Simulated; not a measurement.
# Cl2N2Zr2, r2SCAN0: a self-consistent calculation at fixed positions

Program: an electronic-structure code (development build), plane waves with its own PAW datasets. The cell is strained, with displaced atoms. It was generated, and needn't be a real material.

## Input

Lengths are in Å, energies in eV and positions fractional. Keys for the starting density, mixing and convergence are left out.

```yaml
crystal:
  lattice:
    - [1.842183, 3.140497, -0.001006]
    - [-1.829425, 3.133131, 0.023616]
    - [-0.067274, -2.057799, 9.633764]
  atoms:
    - { symbol: Cl, position: [0.412153, 0.390044, 0.167617] }
    - { symbol: Cl, position: [0.609052, 0.629535, 0.836795] }
    - { symbol: "N", position: [0.166114, 0.221611, 0.60929] }
    - { symbol: "N", position: [0.825506, 0.770849, 0.387752] }
    - { symbol: Zr, position: [0.084272, 0.061482, 0.338263] }
    - { symbol: Zr, position: [0.87637, 0.924143, 0.651597] }
kpoints:
  mp_grid: { grid: [4, 4, 1], shift: [0, 0, 0] }
magnetization:
  spin_polarized: false
scf:
  occupations: { method: fermi_dirac }
hamiltonian:
  pseudopotentials: { kind: paw }
  xc: r2scan0
basis:
  ecutwfc: 500
```

## Result

The hybrid ran on the mesh above. Its free energy and density were then corrected to a 6×6×2 mesh, by adding the change that an r2SCAN run showed between the two meshes.

- Free energy: -11335.9121 eV per cell, -1889.3187 eV per atom (its zero depends on the PAW datasets)
- Valence electrons: 48
- k-points at the start of the run: 10
- Spin: not polarised

Electrons near each atom are the smooth valence density's integral over a sphere (radii in Å: Cl 1.28, N 1.02, Zr 1.40). The spheres may overlap, only waves up to 11 Å⁻¹ are summed, and the values aren't ionic charges.

| Atom | Electrons |
|---|---|
| Cl 1 | 6.33 |
| Cl 2 | 6.28 |
| N 3 | 5.03 |
| N 4 | 5.07 |
| Zr 5 | 10.22 |
| Zr 6 | 10.05 |

Long-wave Fourier components of the smooth valence density, as the integral over the cell of the density times exp(-iG·r), in electrons:

| h k l | d, Å | Re | Im |
|---|---|---|---|
| 0 0 1 | 9.640 | -12.9 | -0.53 |
| 0 0 2 | 4.820 | -10.2 | -0.19 |
| 0 0 3 | 3.213 | 8.38 | 1.63 |
| 1 0 0 | 3.153 | 7.11 | 1.69 |
| 0 1 0 | 3.149 | 6.76 | 0.85 |
| 1 1 -1 | 3.116 | 1.75 | 1.49 |
| 1 0 -1 | 3.106 | -5.48 | -0.05 |
| 0 1 -1 | 3.080 | -5.81 | -0.16 |
| 1 1 0 | 3.070 | 1.13 | 0.44 |
| 0 1 1 | 2.914 | -12.4 | -0.14 |
| 1 0 1 | 2.898 | -15.2 | -1.10 |
| 1 1 -2 | 2.870 | -13.9 | -0.43 |
| 1 0 -2 | 2.792 | 2.86 | -0.77 |
| 1 1 1 | 2.766 | 2.24 | -2.57 |

This state isn't known to be the ground state.
